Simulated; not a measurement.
# V2Ta2N2, a composed functional: a self-consistent calculation at fixed positions

Program: an electronic-structure code (development build), plane waves with its own PAW datasets. The cell is a known structure type with other elements put in, at an estimated volume. It was generated, and needn't be a real material.

## Input

Lengths are in Å, energies in eV and positions fractional. Keys for the starting density, mixing and convergence are left out.

```yaml
crystal:
  lattice:
    - [3.032063, 0.0, 0.0]
    - [0.0, 3.032063, 0.0]
    - [0.0, 0.0, 7.676108]
  atoms:
    - { symbol: V, position: [0.0, 0.5, 0.9], spin: 2.0 }
    - { symbol: V, position: [0.5, 0.0, 0.1], spin: 2.0 }
    - { symbol: Ta, position: [0.0, 0.5, 0.335], spin: 0.0 }
    - { symbol: Ta, position: [0.5, 0.0, 0.665], spin: 0.0 }
    - { symbol: "N", position: [0.0, 0.5, 0.617], spin: 0.0 }
    - { symbol: "N", position: [0.5, 0.0, 0.383], spin: 0.0 }
kpoints:
  mp_grid: { grid: [6, 6, 3], shift: [0, 0, 0] }
magnetization:
  spin_polarized: true
scf:
  occupations: { method: fermi_dirac }
hamiltonian:
  pseudopotentials: { kind: paw }
  xc: { preset: r2scan0, exx: 0.144 }
basis:
  ecutwfc: 500
```

## Result

- Free energy: -26490.2145 eV per cell, -4415.0358 eV per atom (its zero depends on the PAW datasets)
- Energy extrapolated to zero smearing: -26490.1943 eV per cell
- Valence electrons: 62
- k-points at the start of the run: 20
- Spin: collinear
- Total spin moment of the cell: about 0.1 μB

Electrons near each atom are the smooth valence density's integral over a sphere (radii in Å: V 1.40, Ta 1.40, N 1.02). The spheres may overlap, only waves up to 11 Å⁻¹ are summed, and the values aren't ionic charges. The spin moments are the program's own, from other spheres that don't overlap.

| Atom | Electrons | Spin moment, μB |
|---|---|---|
| V 1 | 12.46 | 1.30 |
| V 2 | 12.46 | -1.22 |
| Ta 3 | 11.57 | 0.00 |
| Ta 4 | 11.57 | 0.00 |
| N 5 | 5.19 | 0.01 |
| N 6 | 5.19 | -0.01 |

Long-wave Fourier components of the smooth valence density, as its integral over the cell times exp(-iG·r), in electrons:

| h k l | d, Å | Re | Im |
|---|---|---|---|
| 0 0 1 | 7.676 | 0.86 | 0.00 |
| 0 0 2 | 3.838 | -1.21 | 0.01 |
| 0 1 1 | 2.820 | 0.00 | -3.19 |
| 0 1 -1 | 2.820 | 0.00 | 3.19 |
| 1 0 1 | 2.820 | 0.00 | 3.19 |
| 1 0 -1 | 2.820 | 0.00 | -3.19 |
| 0 0 3 | 2.559 | 9.30 | 0.01 |
| 0 1 2 | 2.379 | 0.00 | -15.8 |
| 0 1 -2 | 2.379 | 0.00 | 15.8 |
| 1 0 2 | 2.379 | 0.00 | 15.8 |
| 1 0 -2 | 2.379 | 0.00 | -15.8 |
| 1 1 0 | 2.144 | -24.8 | 0.00 |
| 1 -1 0 | 2.144 | -24.8 | 0.00 |
| 1 1 1 | 2.065 | -2.34 | 0.00 |

This state isn't known to be the ground state. A hybrid can settle in a wrong state on a partly filled d or f shell, so these values are doubtful.
